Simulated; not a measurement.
# PbGeSe4Li2, PBEsol: a self-consistent calculation at fixed positions

Program: an electronic-structure code (development build), plane waves with its own PAW datasets. The cell is a known structure type with other elements put in, then strained and with its atoms displaced. It was generated, and needn't be a real material.

## Input

Lengths are in Å, energies in eV and positions fractional. Keys for the starting density, mixing and convergence are left out.

```yaml
crystal:
  lattice:
    - [-3.426201, 3.398248, 3.922588]
    - [3.305138, -3.312017, 3.748361]
    - [3.332372, 3.218188, -3.850112]
  atoms:
    - { symbol: Pb, position: [0.003253, 0.016968, 0.017946] }
    - { symbol: Ge, position: [0.494028, 0.506044, 0.995724] }
    - { symbol: Se, position: [0.464892, 0.465438, 0.609586] }
    - { symbol: Se, position: [0.543021, 0.139282, 0.012314] }
    - { symbol: Se, position: [0.860161, 0.865719, 0.387967] }
    - { symbol: Se, position: [0.1158, 0.497863, 0.958247] }
    - { symbol: Li, position: [0.776678, 0.271295, 0.526554] }
    - { symbol: Li, position: [0.273802, 0.767219, 0.518629] }
kpoints:
  mp_grid: { grid: [4, 4, 4], shift: [0.5, 0.0, 0.0] }
magnetization:
  spin_polarized: false
scf:
  occupations: { method: gaussian, width: 0.1489 }
  lower_state_search: "off"
hamiltonian:
  pseudopotentials: { kind: paw }
  xc: pbesol
basis:
  ecutwfc: 420
```

## Result

- Free energy: -38115.9626 eV per cell, -4764.4953 eV per atom (its zero depends on the PAW datasets)
- Energy extrapolated to zero smearing: -38115.9626 eV per cell
- Valence electrons: 98
- k-points at the start of the run: 32
- Spin: not polarised

Electrons near each atom are the smooth valence density's integral over a sphere (radii in Å: Pb 1.40, Ge 1.40, Se 1.40, Li 1.40). The spheres may overlap, only waves up to 11 Å⁻¹ are summed, and the values aren't ionic charges.

| Atom | Electrons |
|---|---|
| Pb 1 | 11.88 |
| Ge 2 | 13.65 |
| Se 3 | 15.27 |
| Se 4 | 15.14 |
| Se 5 | 15.20 |
| Se 6 | 15.22 |
| Li 7 | 3.24 |
| Li 8 | 2.85 |

Long-wave Fourier components of the smooth valence density, as its integral over the cell times exp(-iG·r), in electrons:

| h k l | d, Å | Re | Im |
|---|---|---|---|
| 1 0 -1 | 5.094 | -12.2 | 0.44 |
| 1 0 0 | 5.062 | -8.69 | 1.47 |
| 0 1 -1 | 4.955 | -9.98 | 3.28 |
| 0 1 0 | 4.942 | -10.4 | -4.11 |
| 1 -1 0 | 4.750 | 23.3 | 3.90 |
| 0 0 1 | 4.620 | 23.0 | 2.10 |
| 1 1 -1 | 3.833 | -9.17 | -0.46 |
| 1 -1 -1 | 3.317 | -11.3 | 4.74 |
| 1 -1 1 | 3.307 | -15.8 | -0.88 |
| 2 0 -1 | 3.039 | 19.0 | -35.1 |
| 1 1 -2 | 2.959 | 18.8 | 33.4 |
| 1 1 0 | 2.941 | 15.8 | 30.2 |
| 0 2 -1 | 2.930 | 19.1 | -33.9 |
| 2 -1 -1 | 2.829 | 5.07 | 21.2 |

This state isn't known to be the ground state.
